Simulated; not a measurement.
# Te2Zr2, r2SCAN: a self-consistent calculation at fixed positions

Program: an electronic-structure code (development build), plane waves with its own PAW datasets. The cell is strained, with displaced atoms. It was generated, and needn't be a real material.

## Input

Lengths are in Å, energies in eV and positions fractional. Keys for the starting density, mixing and convergence are left out.

```yaml
crystal:
  lattice:
    - [2.046124, 3.514691, 0.000523]
    - [-1.905306, 3.43339, 0.032444]
    - [-0.053924, 0.032153, 6.531738]
  atoms:
    - { symbol: Te, position: [0.335692, 0.321397, 0.253785] }
    - { symbol: Te, position: [0.659556, 0.675998, 0.755292] }
    - { symbol: Zr, position: [0.004803, 0.010985, 0.000863] }
    - { symbol: Zr, position: [0.007401, 0.003399, 0.492517] }
kpoints:
  mp_grid: { grid: [5, 5, 3], shift: [0.0, 0.0, 0.5] }
magnetization:
  spin_polarized: false
scf:
  occupations: { method: fermi_dirac }
  lower_state_search: "off"
hamiltonian:
  pseudopotentials: { kind: paw }
  xc: r2scan
basis:
  ecutwfc: 500
```

## Result

- Free energy: -22382.3911 eV per cell, -5595.5978 eV per atom (its zero depends on the PAW datasets)
- Energy extrapolated to zero smearing: -22382.3221 eV per cell
- Valence electrons: 56
- k-points at the start of the run: 38
- Spin: not polarised

Electrons near each atom are the smooth valence density's integral over a sphere (radii in Å: Te 1.40, Zr 1.40). The spheres may overlap, only waves up to 11 Å⁻¹ are summed, and the values aren't ionic charges.

| Atom | Electrons |
|---|---|
| Te 1 | 14.51 |
| Te 2 | 14.48 |
| Zr 3 | 10.26 |
| Zr 4 | 10.25 |

Long-wave Fourier components of the smooth valence density, as the integral over the cell of the density times exp(-iG·r), in electrons:

| h k l | d, Å | Re | Im |
|---|---|---|---|
| 0 0 1 | 6.531 | 0.14 | -0.54 |
| 1 0 0 | 3.494 | 2.83 | -0.71 |
| 1 1 0 | 3.472 | 2.62 | -1.44 |
| 0 1 0 | 3.373 | 4.37 | -0.69 |
| 0 0 2 | 3.265 | -7.29 | 1.72 |
| 1 0 -1 | 3.094 | 16.4 | 1.16 |
| 1 1 1 | 3.079 | 16.2 | -0.61 |
| 1 0 1 | 3.069 | -16.4 | -0.01 |
| 1 1 -1 | 3.053 | -16.2 | -0.71 |
| 0 1 1 | 3.021 | -17.0 | -0.28 |
| 0 1 -1 | 2.974 | 16.7 | 0.66 |
| 1 0 -2 | 2.397 | 16.6 | -0.12 |
| 1 1 2 | 2.391 | 16.6 | -0.64 |
| 1 0 2 | 2.374 | 16.1 | -0.29 |

This state isn't known to be the ground state.
